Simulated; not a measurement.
# Tb2Ge4Co4, PBE: a self-consistent calculation at fixed positions

Program: an electronic-structure code (development build), plane waves with its own PAW datasets. The cell is strained, with displaced atoms. It was generated, and needn't be a real material.

## Input

Lengths are in Å, energies in eV and positions fractional. Keys for the starting density, mixing and convergence are left out.

```yaml
crystal:
  lattice:
    - [-0.069105, 8.058108, -0.028739]
    - [3.857544, -0.034552, 0.007497]
    - [1.901982, 2.015486, -5.033197]
  atoms:
    - { symbol: Tb, position: [0.99341, 0.013948, 0.997922] }
    - { symbol: Tb, position: [0.506632, 0.000737, 0.995672] }
    - { symbol: Ge, position: [0.214614, 0.397164, 0.244511] }
    - { symbol: Ge, position: [0.646824, 0.373547, 0.250607] }
    - { symbol: Ge, position: [0.339609, 0.637445, 0.706713] }
    - { symbol: Ge, position: [0.789743, 0.617409, 0.777115] }
    - { symbol: Co, position: [0.353498, 0.171779, 0.486868] }
    - { symbol: Co, position: [0.896661, 0.262633, 0.450909] }
    - { symbol: Co, position: [0.156355, 0.753265, 0.502168] }
    - { symbol: Co, position: [0.631037, 0.755008, 0.487749] }
kpoints:
  mp_grid: { grid: [3, 5, 4], shift: [0.5, 0.0, 0.0] }
magnetization:
  spin_polarized: false
scf:
  occupations: { method: fermi_dirac }
  lower_state_search: "off"
hamiltonian:
  pseudopotentials: { kind: paw }
  xc: pbe
basis:
  ecutwfc: 420
```

## Result

- Free energy: -57564.5669 eV per cell, -5756.4567 eV per atom (its zero depends on the PAW datasets)
- Energy extrapolated to zero smearing: -57563.6812 eV per cell
- Valence electrons: 162
- k-points at the start of the run: 31
- Spin: not polarised

Electrons near each atom are the smooth valence density's integral over a sphere (radii in Å: Tb 1.40, Ge 1.40, Co 1.39). The spheres may overlap, only waves up to 11 Å⁻¹ are summed, and the values aren't ionic charges.

| Atom | Electrons |
|---|---|
| Tb 1 | 16.89 |
| Tb 2 | 17.00 |
| Ge 3 | 13.64 |
| Ge 4 | 13.50 |
| Ge 5 | 13.90 |
| Ge 6 | 13.24 |
| Co 7 | 17.77 |
| Co 8 | 16.62 |
| Co 9 | 17.14 |
| Co 10 | 17.05 |

Long-wave Fourier components of the smooth valence density, as its integral over the cell times exp(-iG·r), in electrons:

| h k l | d, Å | Re | Im |
|---|---|---|---|
| 1 0 0 | 7.461 | -7.68 | -3.94 |
| 1 0 1 | 5.173 | 0.78 | 9.61 |
| 0 0 1 | 5.030 | -29.7 | -6.82 |
| 2 0 1 | 3.749 | 7.54 | -2.78 |
| 2 0 0 | 3.731 | -6.34 | -0.04 |
| 0 1 0 | 3.606 | 1.75 | 1.71 |
| 0 1 1 | 3.597 | -12.7 | -2.88 |
| 1 0 -1 | 3.590 | 2.50 | 10.1 |
| 1 -1 0 | 3.455 | -0.39 | 1.65 |
| 1 1 1 | 3.405 | 6.12 | 7.79 |
| 1 -1 -1 | 3.097 | 4.43 | -1.06 |
| 1 1 0 | 3.072 | -0.87 | -9.21 |
| 2 -1 0 | 2.811 | 9.76 | 13.5 |
| 2 1 1 | 2.762 | 13.1 | -3.02 |

This state isn't known to be the ground state.
